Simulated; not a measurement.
# Be3Se3, r2SCAN: a self-consistent calculation at fixed positions

Program: an electronic-structure code (development build), plane waves with its own PAW datasets. The cell is a slab in vacuum. It was generated, and needn't be a real material.

## Input

Lengths are in Å, energies in eV and positions fractional. Keys for the starting density, mixing and convergence are left out.

```yaml
crystal:
  lattice:
    - [3.619592, 0.0, 0.0]
    - [1.79624, -3.154786, 0.0]
    - [0.0, 0.0, 25.32648903]
  atoms:
    - { symbol: Be, position: [0.286089, 0.27179, 0.4086768] }
    - { symbol: Be, position: [0.664172, 0.618113, 0.52870318] }
    - { symbol: Be, position: [0.82959, 0.078037, 0.66438301] }
    - { symbol: Se, position: [0.307052, 0.227298, 0.33561699] }
    - { symbol: Se, position: [0.569835, 0.729449, 0.43755975] }
    - { symbol: Se, position: [0.89811, 0.990445, 0.56427466] }
kpoints:
  mp_grid: { grid: [6, 6, 1], shift: [0.5, 0.5, 0.0] }
magnetization:
  spin_polarized: false
scf:
  occupations: { method: fermi_dirac }
  lower_state_search: "off"
hamiltonian:
  pseudopotentials: { kind: paw }
  xc: r2scan
efield:
  axis: 3
  dipole_correction: true
  amplitude: -0.174
basis:
  ecutwfc: 500
```

## Result

- Free energy: -16712.4194 eV per cell, -2785.4032 eV per atom (its zero depends on the PAW datasets)
- Energy extrapolated to zero smearing: -16712.3735 eV per cell
- Valence electrons: 54
- k-points at the start of the run: 18
- Spin: not polarised

Electrons near each atom are the smooth valence density's integral over a sphere (radii in Å: Be 1.31, Se 1.40). The spheres may overlap, only waves up to 11 Å⁻¹ are summed, and the values aren't ionic charges.

| Atom | Electrons |
|---|---|
| Be 1 | 3.07 |
| Be 2 | 1.97 |
| Be 3 | 1.00 |
| Se 4 | 14.89 |
| Se 5 | 15.31 |
| Se 6 | 15.20 |

Long-wave Fourier components of the smooth valence density, as its integral over the cell times exp(-iG·r), in electrons:

| h k l | d, Å | Re | Im |
|---|---|---|---|
| 0 0 1 | 25.326 | -42.0 | -12.5 |
| 0 0 2 | 12.663 | 16.0 | 12.9 |
| 0 0 3 | 8.442 | 4.37 | -1.18 |
| 0 0 4 | 6.332 | -9.17 | -10.8 |
| 0 0 5 | 5.065 | 5.25 | 11.7 |
| 0 0 6 | 4.221 | -5.87 | -1.63 |
| 0 0 7 | 3.618 | 15.7 | -8.79 |
| 0 0 8 | 3.166 | -27.1 | 9.77 |
| 0 1 0 | 3.155 | 11.3 | 0.33 |
| 1 0 0 | 3.146 | -5.40 | 1.23 |
| 1 1 0 | 3.134 | -6.14 | -1.17 |
| 0 1 1 | 3.131 | -15.3 | -1.16 |
| 0 1 -1 | 3.131 | -3.78 | -8.84 |
| 1 0 1 | 3.122 | -7.00 | 5.59 |

This state isn't known to be the ground state.
